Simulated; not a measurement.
# Ni3S2Pb2, a composed functional: a self-consistent calculation at fixed positions

Program: an electronic-structure code (development build), plane waves with its own PAW datasets. The cell is a known structure type with other elements put in, then strained and with its atoms displaced. It was generated, and needn't be a real material.

## Input

Lengths are in Å, energies in eV and positions fractional. Keys for the starting density, mixing and convergence are left out.

```yaml
crystal:
  lattice:
    - [2.78037, 4.796646, -0.043356]
    - [-2.822194, 4.820793, -0.016523]
    - [-0.008808, -3.235124, 4.781528]
  atoms:
    - { symbol: Ni, position: [0.027036, 0.017459, 0.502101] }
    - { symbol: Ni, position: [0.471818, 0.026114, 0.501765] }
    - { symbol: Ni, position: [0.020694, 0.482772, 0.501179] }
    - { symbol: S, position: [0.311472, 0.363962, 0.874458] }
    - { symbol: S, position: [0.755926, 0.775215, 0.197096] }
    - { symbol: Pb, position: [0.450705, 0.537436, 0.443913] }
    - { symbol: Pb, position: [0.90186, 0.052035, 0.001127] }
kpoints:
  mp_grid: { grid: [4, 4, 4], shift: [0.5, 0.5, 0.5] }
magnetization:
  spin_polarized: false
scf:
  occupations: { method: cold, width: 0.034 }
  lower_state_search: "off"
hamiltonian:
  pseudopotentials: { kind: paw }
  xc: { exchange: pbe, correlation: pbe }
basis:
  ecutwfc: 420
```

## Result

- Free energy: -43136.7915 eV per cell, -6162.3988 eV per atom (its zero depends on the PAW datasets)
- Energy extrapolated to zero smearing: -43136.7921 eV per cell
- Valence electrons: 94
- k-points at the start of the run: 32
- Spin: not polarised

Electrons near each atom are the smooth valence density's integral over a sphere (radii in Å: Ni 1.38, S 1.32, Pb 1.40). The spheres may overlap, only waves up to 11 Å⁻¹ are summed, and the values aren't ionic charges.

| Atom | Electrons |
|---|---|
| Ni 1 | 17.92 |
| Ni 2 | 17.75 |
| Ni 3 | 17.82 |
| S 4 | 5.48 |
| S 5 | 5.48 |
| Pb 6 | 12.09 |
| Pb 7 | 12.05 |

Long-wave Fourier components of the smooth valence density, as its integral over the cell times exp(-iG·r), in electrons:

| h k l | d, Å | Re | Im |
|---|---|---|---|
| 0 0 1 | 4.761 | -42.7 | -4.26 |
| 0 1 0 | 4.603 | 13.2 | -5.94 |
| 1 1 -1 | 4.574 | 15.5 | 10.5 |
| 1 0 0 | 4.549 | 12.8 | -4.40 |
| 1 0 -1 | 4.024 | -4.95 | 12.2 |
| 0 1 -1 | 4.014 | -5.21 | -1.16 |
| 1 1 0 | 3.966 | -2.65 | 3.35 |
| 1 1 -2 | 2.884 | 2.56 | -6.69 |
| 0 1 1 | 2.880 | 3.20 | 1.74 |
| 1 0 1 | 2.850 | 1.39 | 13.2 |
| 1 -1 0 | 2.801 | 2.33 | 8.11 |
| 1 2 -1 | 2.793 | 3.50 | -5.22 |
| 2 1 -1 | 2.772 | 2.84 | 4.01 |
| 1 0 -2 | 2.474 | 8.72 | -0.60 |

This state isn't known to be the ground state.
